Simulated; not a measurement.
# Co3Cr3As3, revPBE with spin-orbit coupling: a self-consistent calculation at fixed positions

Program: an electronic-structure code (development build), plane waves with its own PAW datasets. The cell is a known structure type with other elements put in, at an estimated volume. It was generated, and needn't be a real material.

## Input

Lengths are in Å, energies in eV and positions fractional. Keys for the starting density, mixing and convergence are left out.

```yaml
crystal:
  lattice:
    - [6.316074, 0.0, 0.0]
    - [-3.158037, 5.469884, 0.0]
    - [0.0, 0.0, 3.67844]
  atoms:
    - { symbol: Co, position: [0.261, 0.0, 0.0] }
    - { symbol: Co, position: [0.739, 0.739, 0.0] }
    - { symbol: Co, position: [0.0, 0.261, 0.0] }
    - { symbol: Cr, position: [0.588, 0.0, 0.5] }
    - { symbol: Cr, position: [0.412, 0.412, 0.5] }
    - { symbol: Cr, position: [0.0, 0.588, 0.5] }
    - { symbol: As, position: [0.0, 0.0, 0.5] }
    - { symbol: As, position: [0.3333, 0.6667, 0.0] }
    - { symbol: As, position: [0.6667, 0.3333, 0.0] }
kpoints:
  mp_grid: { grid: [4, 4, 5], shift: [0.0, 0.0, 0.5] }
magnetization:
  noncollinear: true
  spin_orbit: true
scf:
  occupations: { method: methfessel_paxton, width: 0.0204 }
hamiltonian:
  pseudopotentials: { kind: paw_fr }
  xc: revpbe
basis:
  ecutwfc: 420
```

## Result

- Free energy: -40113.5094 eV per cell, -4457.0566 eV per atom (its zero depends on the PAW datasets)
- Energy extrapolated to zero smearing: -40113.5092 eV per cell
- Valence electrons: 138
- k-points at the start of the run: 21
- Spin: spinor wavefunctions, with every site's spin moment under 0.01 μB

Electrons near each atom are the smooth valence density's integral over a sphere (radii in Å: Co 1.39, Cr 1.40, As 1.40). The spheres may overlap, only waves up to 11 Å⁻¹ are summed, and the values aren't ionic charges.

| Atom | Electrons |
|---|---|
| Co 1 | 16.82 |
| Co 2 | 16.82 |
| Co 3 | 16.82 |
| Cr 4 | 13.21 |
| Cr 5 | 13.21 |
| Cr 6 | 13.21 |
| As 7 | 14.41 |
| As 8 | 14.44 |
| As 9 | 14.44 |

Long-wave Fourier components of the smooth valence density, as its integral over the cell times exp(-iG·r), in electrons:

| h k l | d, Å | Re | Im |
|---|---|---|---|
| 0 1 0 | 5.470 | 4.71 | 0.00 |
| 1 0 0 | 5.470 | 4.71 | 0.00 |
| 1 -1 0 | 5.470 | 4.69 | 0.00 |
| 0 0 1 | 3.678 | 21.1 | 0.00 |
| 1 1 0 | 3.158 | 4.24 | -8.83 |
| 1 -2 0 | 3.158 | 4.24 | -8.83 |
| 2 -1 0 | 3.158 | 4.24 | 8.83 |
| 0 1 1 | 3.052 | -2.72 | 0.00 |
| 0 1 -1 | 3.052 | -2.72 | 0.00 |
| 1 0 1 | 3.052 | -2.72 | 0.00 |
| 1 0 -1 | 3.052 | -2.72 | 0.00 |
| 1 -1 1 | 3.052 | -2.73 | 0.00 |
| 1 -1 -1 | 3.052 | -2.73 | 0.00 |
| 0 2 0 | 2.735 | 4.80 | 0.00 |

A later search on this cell and these settings reached a state 215 meV per atom lower, so the state above isn't the ground state.
